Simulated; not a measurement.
# Ir4Yb2, r2SCAN: a self-consistent calculation at fixed positions

Program: an electronic-structure code (development build), plane waves with its own PAW datasets. The cell is a known structure type with other elements put in, then strained and with its atoms displaced. It was generated, and needn't be a real material.

## Input

Lengths are in Å, energies in eV and positions fractional. Keys for the starting density, mixing and convergence are left out.

```yaml
crystal:
  lattice:
    - [0.010208, 3.718031, 3.818232]
    - [3.698745, -0.012333, 3.840774]
    - [3.765333, 3.80716, -0.078921]
  atoms:
    - { symbol: Ir, position: [0.68287, 0.578927, 0.662459] }
    - { symbol: Ir, position: [0.071133, 0.654906, 0.606257] }
    - { symbol: Ir, position: [0.641746, 0.629053, 0.153438] }
    - { symbol: Ir, position: [0.586341, 0.147857, 0.645218] }
    - { symbol: Yb, position: [0.94284, 0.021047, 0.996066] }
    - { symbol: Yb, position: [0.263605, 0.243056, 0.224739] }
kpoints:
  mp_grid: { grid: [4, 4, 4], shift: [0.0, 0.5, 0.5] }
magnetization:
  spin_polarized: false
scf:
  occupations: { method: gaussian, width: 0.0189 }
  lower_state_search: "off"
hamiltonian:
  pseudopotentials: { kind: paw }
  xc: r2scan
basis:
  ecutwfc: 500
```

## Result

- Free energy: -75408.5862 eV per cell, -12568.0977 eV per atom (its zero depends on the PAW datasets)
- Energy extrapolated to zero smearing: -75408.5852 eV per cell
- Valence electrons: 116
- k-points at the start of the run: 32
- Spin: not polarised

Electrons near each atom are the smooth valence density's integral over a sphere (radii in Å: Ir 1.40, Yb 1.40). The spheres may overlap, only waves up to 11 Å⁻¹ are summed, and the values aren't ionic charges.

| Atom | Electrons |
|---|---|
| Ir 1 | 16.50 |
| Ir 2 | 16.44 |
| Ir 3 | 16.11 |
| Ir 4 | 16.14 |
| Yb 5 | 22.23 |
| Yb 6 | 22.16 |

Long-wave Fourier components of the smooth valence density, as its integral over the cell times exp(-iG·r), in electrons:

| h k l | d, Å | Re | Im |
|---|---|---|---|
| 0 0 1 | 4.463 | 5.11 | 0.01 |
| 0 1 0 | 4.358 | 0.29 | -6.18 |
| 1 1 1 | 4.343 | 0.67 | 4.02 |
| 1 0 0 | 4.325 | 3.65 | 10.5 |
| 1 1 0 | 3.868 | -6.01 | 4.93 |
| 1 0 1 | 3.767 | -8.60 | 6.06 |
| 0 1 1 | 3.726 | 5.75 | -6.24 |
| 0 1 -1 | 2.735 | 28.9 | -3.64 |
| 1 0 -1 | 2.703 | 28.8 | 0.77 |
| 1 1 2 | 2.676 | 30.8 | 19.1 |
| 1 2 1 | 2.664 | 29.6 | 3.78 |
| 2 1 1 | 2.664 | 30.0 | 8.02 |
| 1 -1 0 | 2.623 | 28.1 | -8.35 |
| 1 1 -1 | 2.350 | 22.1 | -20.4 |

This state isn't known to be the ground state.
